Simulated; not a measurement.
# Bi10Cd5, r2SCAN: a self-consistent calculation at fixed positions

Program: an electronic-structure code (development build), plane waves with its own PAW datasets. The cell is a known structure type with other elements put in, at an estimated volume, with no exact symmetry. It was generated, and needn't be a real material.

## Input

Lengths are in Å, energies in eV and positions fractional. Keys for the starting density, mixing and convergence are left out.

```yaml
crystal:
  lattice:
    - [3.89592837, 0.13498268, -0.02405206]
    - [-1.83106579, 3.30769969, 0.04843146]
    - [-2.10287157, 1.39640993, 30.86708524]
  atoms:
    - { symbol: Bi, position: [0.333699, 0.623961, 0.05965] }
    - { symbol: Bi, position: [0.719158, 0.383792, 0.942939] }
    - { symbol: Cd, position: [0.987038, 0.981604, 0.003049] }
    - { symbol: Bi, position: [0.075273, 0.890399, 0.249491] }
    - { symbol: Bi, position: [0.909753, 0.057441, 0.751344] }
    - { symbol: Bi, position: [0.764936, 0.198694, 0.348356] }
    - { symbol: Bi, position: [0.24168, 0.783613, 0.652507] }
    - { symbol: Cd, position: [0.491379, 0.575248, 0.385341] }
    - { symbol: Cd, position: [0.496755, 0.455727, 0.601422] }
    - { symbol: Bi, position: [0.136083, 0.86982, 0.448292] }
    - { symbol: Bi, position: [0.972874, 0.164649, 0.552268] }
    - { symbol: Bi, position: [0.737798, 0.285143, 0.146731] }
    - { symbol: Bi, position: [0.276975, 0.659395, 0.847047] }
    - { symbol: Cd, position: [0.419267, 0.669768, 0.192764] }
    - { symbol: Cd, position: [0.607956, 0.373479, 0.799355] }
kpoints:
  mp_grid: { grid: [5, 5, 1], shift: [0.5, 0.5, 0.5] }
magnetization:
  spin_polarized: false
scf:
  occupations: { method: fermi_dirac }
  lower_state_search: "off"
hamiltonian:
  pseudopotentials: { kind: paw }
  xc: r2scan
basis:
  ecutwfc: 500
```

## Result

- Free energy: -165439.7370 eV per cell, -11029.3158 eV per atom (its zero depends on the PAW datasets)
- Energy extrapolated to zero smearing: -165439.6120 eV per cell
- Valence electrons: 250
- k-points at the start of the run: 13
- Spin: not polarised

Electrons near each atom are the smooth valence density's integral over a sphere (radii in Å: Bi 1.40, Cd 1.40). The spheres may overlap, only waves up to 11 Å⁻¹ are summed, and the values aren't ionic charges.

| Atom | Electrons |
|---|---|
| Bi 1 | 12.87 |
| Bi 2 | 12.83 |
| Cd 3 | 18.96 |
| Bi 4 | 12.86 |
| Bi 5 | 12.97 |
| Bi 6 | 13.18 |
| Bi 7 | 12.94 |
| Cd 8 | 19.35 |
| Cd 9 | 19.33 |
| Bi 10 | 12.78 |
| Bi 11 | 13.01 |
| Bi 12 | 13.02 |
| Bi 13 | 12.97 |
| Cd 14 | 19.21 |
| Cd 15 | 19.29 |

Long-wave Fourier components of the smooth valence density, as its integral over the cell times exp(-iG·r), in electrons:

| h k l | d, Å | Re | Im |
|---|---|---|---|
| 0 0 1 | 30.835 | 2.13 | -1.14 |
| 0 0 2 | 15.418 | -5.87 | -2.17 |
| 0 0 3 | 10.278 | 0.97 | -3.37 |
| 0 0 4 | 7.709 | -12.3 | -8.09 |
| 0 0 5 | 6.167 | 81.3 | 10.1 |
| 0 0 6 | 5.139 | 4.30 | -1.87 |
| 0 0 7 | 4.405 | -12.4 | -2.53 |
| 0 0 8 | 3.854 | 1.06 | 0.78 |
| 1 0 0 | 3.471 | -15.5 | -1.21 |
| 1 0 -1 | 3.464 | 11.6 | 6.31 |
| 1 0 1 | 3.435 | 3.40 | 11.0 |
| 0 0 9 | 3.426 | -5.98 | -13.3 |
| 1 0 -2 | 3.415 | 34.5 | -4.85 |
| 0 1 1 | 3.365 | 20.2 | -3.80 |

This state isn't known to be the ground state.
